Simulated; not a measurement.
# Al2Fe2F8, r2SCAN: a self-consistent calculation at fixed positions

Program: an electronic-structure code (development build), plane waves with its own PAW datasets. The cell is disordered. It was generated, and needn't be a real material.

## Input

Lengths are in Å, energies in eV and positions fractional. Keys for the starting density, mixing and convergence are left out.

```yaml
crystal:
  lattice:
    - [4.571011, 0.205719, 0.19772]
    - [0.012891, 5.311505, -0.335805]
    - [-0.244649, 1.423238, 5.234987]
  atoms:
    - { symbol: Al, position: [0.098804, 0.126845, 0.437674] }
    - { symbol: Al, position: [0.093847, 0.72376, 0.854658] }
    - { symbol: Fe, position: [0.921278, 0.213496, 0.931864] }
    - { symbol: Fe, position: [0.511514, 0.479715, 0.209398] }
    - { symbol: F, position: [0.490529, 0.883915, 0.607252] }
    - { symbol: F, position: [0.643739, 0.592621, 0.785935] }
    - { symbol: F, position: [0.633386, 0.03881, 0.310904] }
    - { symbol: F, position: [0.233892, 0.70863, 0.459381] }
    - { symbol: F, position: [0.844276, 0.545312, 0.513897] }
    - { symbol: F, position: [0.641978, 0.190982, 0.578977] }
    - { symbol: F, position: [0.851962, 0.797881, 0.200096] }
    - { symbol: F, position: [0.41896, 0.248502, 0.834598] }
kpoints:
  mp_grid: { grid: [4, 4, 4], shift: [0.0, 0.0, 0.0] }
magnetization:
  spin_polarized: false
scf:
  occupations: { method: fermi_dirac }
  lower_state_search: "off"
hamiltonian:
  pseudopotentials: { kind: paw }
  xc: r2scan
basis:
  ecutwfc: 500
```

## Result

- Free energy: -16505.9437 eV per cell, -1375.4953 eV per atom (its zero depends on the PAW datasets)
- Energy extrapolated to zero smearing: -16505.7409 eV per cell
- Valence electrons: 94
- k-points at the start of the run: 36
- Spin: not polarised

Electrons near each atom are the smooth valence density's integral over a sphere (radii in Å: Al 1.40, Fe 1.40, F 0.96). The spheres may overlap, only waves up to 11 Å⁻¹ are summed, and the values aren't ionic charges.

| Atom | Electrons |
|---|---|
| Al 1 | 1.64 |
| Al 2 | 1.66 |
| Fe 3 | 15.05 |
| Fe 4 | 14.93 |
| F 5 | 6.73 |
| F 6 | 6.69 |
| F 7 | 6.72 |
| F 8 | 6.70 |
| F 9 | 6.69 |
| F 10 | 6.72 |
| F 11 | 6.68 |
| F 12 | 6.66 |

Long-wave Fourier components of the smooth valence density, as its integral over the cell times exp(-iG·r), in electrons:

| h k l | d, Å | Re | Im |
|---|---|---|---|
| 0 0 1 | 5.320 | -3.22 | -1.36 |
| 0 1 0 | 5.209 | -7.74 | -6.98 |
| 1 0 0 | 4.575 | -15.3 | 20.9 |
| 0 1 1 | 4.162 | 8.13 | -11.3 |
| 1 1 0 | 3.515 | 11.8 | -0.22 |
| 1 0 -1 | 3.470 | 8.37 | -1.55 |
| 1 0 1 | 3.468 | 10.8 | 5.66 |
| 0 1 -1 | 3.397 | -11.7 | -20.4 |
| 1 -1 0 | 3.365 | 0.35 | 0.67 |
| 1 1 1 | 3.133 | 23.3 | -12.8 |
| 1 -1 -1 | 3.027 | 20.4 | 17.4 |
| 1 1 -1 | 2.766 | -6.35 | 0.80 |
| 1 -1 1 | 2.691 | 18.9 | -1.22 |
| 0 0 2 | 2.660 | -3.73 | 2.58 |

This state isn't known to be the ground state.
